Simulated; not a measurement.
# Co2MnO4, PBEsol +U: a self-consistent calculation at fixed positions

Program: an electronic-structure code (development build), plane waves with its own PAW datasets. The cell is a known structure type with other elements put in, at an estimated volume. It was generated, and needn't be a real material.

## Input

Lengths are in Å, energies in eV and positions fractional. Keys for the starting density, mixing and convergence are left out.

```yaml
crystal:
  lattice:
    - [0.0, 3.30829887, 0.0]
    - [3.30829887, 0.0, 0.0]
    - [1.65414994, 1.65414994, -5.42779784]
  atoms:
    - { symbol: Co, position: [0.3538, 0.3538, 0.2924] }
    - { symbol: Co, position: [0.6462, 0.6462, 0.7076] }
    - { symbol: Mn, position: [0.0, 0.0, 0.0] }
    - { symbol: O, position: [0.5, 0.0, 0.0] }
    - { symbol: O, position: [0.0, 0.5, 0.0] }
    - { symbol: O, position: [0.163, 0.163, 0.674] }
    - { symbol: O, position: [0.837, 0.837, 0.326] }
kpoints:
  mp_grid: { grid: [6, 6, 4], shift: [0.5, 0.5, 0.5] }
magnetization:
  spin_polarized: true
scf:
  occupations: { method: fermi_dirac, width: 0.1061 }
hamiltonian:
  pseudopotentials: { kind: paw }
  xc: pbesol
  hubbard:
    projectors: all-electron-ortho-atomic
    sites:
      - { species: Co, l: d, u_eff: 2.65 }
      - { species: Mn, l: d, u_eff: 4.34 }
      - { species: O, l: p, u_eff: 0.0 }
    v: [{ species: [Co, O], l: [d, p], v: 0.67, r_cut: 2.485 }]
basis:
  ecutwfc: 420
```

## Result

- Free energy: -16285.3289 eV per cell, -2326.4756 eV per atom (its zero depends on the PAW datasets)
- Energy extrapolated to zero smearing: -16285.3281 eV per cell
- Valence electrons: 73
- k-points at the start of the run: 72 (the crystal's symmetry wasn't imposed)
- Spin: collinear
- Total spin moment of the cell: about 3.0 μB

Electrons near each atom are the smooth valence density's integral over a sphere (radii in Å: Co 1.39, Mn 1.40, O 0.95). The spheres may overlap, only waves up to 11 Å⁻¹ are summed, and the values aren't ionic charges. The spin moments are the program's own, from other spheres that don't overlap.

| Atom | Electrons | Spin moment, μB |
|---|---|---|
| Co 1 | 16.20 | 2.46 |
| Co 2 | 16.20 | 2.46 |
| Mn 3 | 19.42 | -2.09 |
| O 4 | 6.07 | 0.01 |
| O 5 | 6.07 | 0.01 |
| O 6 | 5.72 | 0.15 |
| O 7 | 5.72 | 0.15 |

Long-wave Fourier components of the smooth valence density, as its integral over the cell times exp(-iG·r), in electrons:

| h k l | d, Å | Re | Im |
|---|---|---|---|
| 0 0 1 | 5.428 | 10.9 | 0.00 |
| 0 1 1 | 3.165 | -0.16 | -0.02 |
| 1 0 1 | 3.165 | -0.16 | 0.02 |
| 0 1 0 | 3.165 | -0.16 | 0.01 |
| 1 0 0 | 3.165 | -0.16 | -0.01 |
| 0 0 2 | 2.714 | -7.21 | 0.00 |
| 0 1 2 | 2.442 | 21.9 | 0.02 |
| 1 0 2 | 2.442 | 21.9 | -0.02 |
| 0 1 -1 | 2.442 | 21.9 | -0.02 |
| 1 0 -1 | 2.442 | 21.9 | 0.02 |
| 1 -1 0 | 2.339 | 30.0 | 0.00 |
| 1 1 1 | 2.339 | 30.0 | 0.00 |
| 1 1 2 | 2.148 | -7.13 | 0.00 |
| 1 -1 1 | 2.148 | -7.13 | 0.00 |

This state isn't known to be the ground state.
